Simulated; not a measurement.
# ZnS2, a composed functional: a self-consistent calculation at fixed positions

Program: an electronic-structure code (development build), plane waves with its own PAW datasets. The cell is a known structure type with other elements put in, at an estimated volume. It was generated, and needn't be a real material.

## Input

Lengths are in Å, energies in eV and positions fractional. Keys for the starting density, mixing and convergence are left out.

```yaml
crystal:
  lattice:
    - [3.469007, 0.0, 0.0]
    - [-1.734503, 3.00425, 0.0]
    - [-1.734503, 1.001417, 5.849701]
  atoms:
    - { symbol: Zn, position: [0.0, 0.0, 0.0] }
    - { symbol: S, position: [0.25, 0.75, 0.75] }
    - { symbol: S, position: [0.75, 0.25, 0.25] }
kpoints:
  mp_grid: { grid: [4, 4, 2], shift: [0, 0, 0] }
magnetization:
  spin_polarized: false
scf:
  occupations: { method: fermi_dirac }
hamiltonian:
  pseudopotentials: { kind: paw }
  xc:
    exchange: pbe
    correlation: pbe
    exx: { coeff: 0.451, omega: 0.285 }
basis:
  ecutwfc: 420
```

## Result

The hybrid ran on the mesh above. Its free energy and density were then corrected to a 6×6×3 mesh, by adding the change that a PBE run showed between the two meshes.

- Free energy: -5123.4380 eV per cell, -1707.8127 eV per atom (its zero depends on the PAW datasets)
- Valence electrons: 24
- k-points at the start of the run: 14
- Spin: not polarised

Electrons near each atom are the smooth valence density's integral over a sphere (radii in Å: Zn 1.40, S 1.32). The spheres may overlap, only waves up to 11 Å⁻¹ are summed, and the values aren't ionic charges.

| Atom | Electrons |
|---|---|
| Zn 1 | 11.32 |
| S 2 | 5.07 |
| S 3 | 5.07 |

Long-wave Fourier components of the smooth valence density, as the integral over the cell of the density times exp(-iG·r), in electrons:

| h k l | d, Å | Re | Im |
|---|---|---|---|
| 0 0 1 | 5.850 | 10.6 | 0.00 |
| 0 1 0 | 2.961 | 8.33 | 0.00 |
| 1 0 0 | 2.961 | 8.33 | 0.00 |
| 1 -1 -1 | 2.961 | 8.34 | 0.00 |
| 0 0 2 | 2.925 | 3.55 | 0.00 |
| 1 -1 0 | 2.842 | 3.57 | 0.00 |
| 0 1 1 | 2.842 | 3.59 | 0.00 |
| 1 0 -1 | 2.842 | 3.59 | 0.00 |
| 0 1 -1 | 2.479 | 10.8 | 0.00 |
| 1 -1 -2 | 2.479 | 10.8 | 0.00 |
| 1 0 1 | 2.479 | 10.8 | 0.00 |
| 0 1 2 | 2.282 | 7.03 | 0.00 |
| 1 0 -2 | 2.282 | 7.03 | 0.00 |
| 1 -1 1 | 2.282 | 7.04 | 0.00 |

This state isn't known to be the ground state.
